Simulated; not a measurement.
# HfK2F6, PBE: a self-consistent calculation at fixed positions

Program: an electronic-structure code (development build), plane waves with its own PAW datasets. The cell is a known structure type with other elements put in, then strained and with its atoms displaced. It was generated, and needn't be a real material.

## Input

Lengths are in Å, energies in eV and positions fractional. Keys for the starting density, mixing and convergence are left out.

```yaml
crystal:
  lattice:
    - [2.805421, 4.84753, -0.043807]
    - [-2.816535, 4.853947, -0.035647]
    - [-0.007619, -0.042831, 5.219073]
  atoms:
    - { symbol: Hf, position: [0.998152, 0.96199, 0.996437] }
    - { symbol: K, position: [0.30553, 0.310714, 0.502939] }
    - { symbol: K, position: [0.666138, 0.676819, 0.541665] }
    - { symbol: F, position: [0.01389, 0.324663, 0.266296] }
    - { symbol: F, position: [0.657046, 0.015913, 0.2836] }
    - { symbol: F, position: [0.33774, 0.636816, 0.251483] }
    - { symbol: F, position: [0.67881, 0.330535, 0.699727] }
    - { symbol: F, position: [0.351151, 0.002828, 0.757802] }
    - { symbol: F, position: [0.994132, 0.680852, 0.704037] }
kpoints:
  mp_grid: { grid: [4, 4, 4], shift: [0.0, 0.0, 0.0] }
magnetization:
  spin_polarized: false
scf:
  occupations: { method: fermi_dirac }
  lower_state_search: "off"
hamiltonian:
  pseudopotentials: { kind: paw }
  xc: pbe
basis:
  ecutwfc: 420
```

## Result

- Free energy: -23651.8007 eV per cell, -2627.9779 eV per atom (its zero depends on the PAW datasets)
- Energy extrapolated to zero smearing: -23651.8007 eV per cell
- Valence electrons: 86
- k-points at the start of the run: 36
- Spin: not polarised

Electrons near each atom are the smooth valence density's integral over a sphere (radii in Å: Hf 1.40, K 1.40, F 0.96). The spheres may overlap, only waves up to 11 Å⁻¹ are summed, and the values aren't ionic charges.

| Atom | Electrons |
|---|---|
| Hf 1 | 23.24 |
| K 2 | 8.48 |
| K 3 | 8.42 |
| F 4 | 6.70 |
| F 5 | 6.67 |
| F 6 | 6.65 |
| F 7 | 6.68 |
| F 8 | 6.71 |
| F 9 | 6.73 |

Long-wave Fourier components of the smooth valence density, as its integral over the cell times exp(-iG·r), in electrons:

| h k l | d, Å | Re | Im |
|---|---|---|---|
| 0 0 1 | 5.218 | 1.88 | 2.02 |
| 0 1 0 | 4.869 | 14.8 | 3.26 |
| 1 0 0 | 4.859 | 14.6 | -0.09 |
| 1 1 0 | 4.850 | 11.1 | 5.53 |
| 1 1 -1 | 3.582 | 23.2 | 4.31 |
| 1 0 -1 | 3.575 | 25.2 | -1.83 |
| 0 1 -1 | 3.570 | 26.8 | 4.24 |
| 0 1 1 | 3.550 | 21.1 | 6.80 |
| 1 0 1 | 3.537 | 20.2 | -2.39 |
| 1 1 1 | 3.524 | 27.3 | 2.15 |
| 1 -1 0 | 2.811 | 10.5 | -2.68 |
| 1 2 0 | 2.806 | 5.43 | 9.35 |
| 2 1 0 | 2.800 | 11.2 | 7.15 |
| 0 0 2 | 2.609 | -4.12 | -3.76 |

This state isn't known to be the ground state.
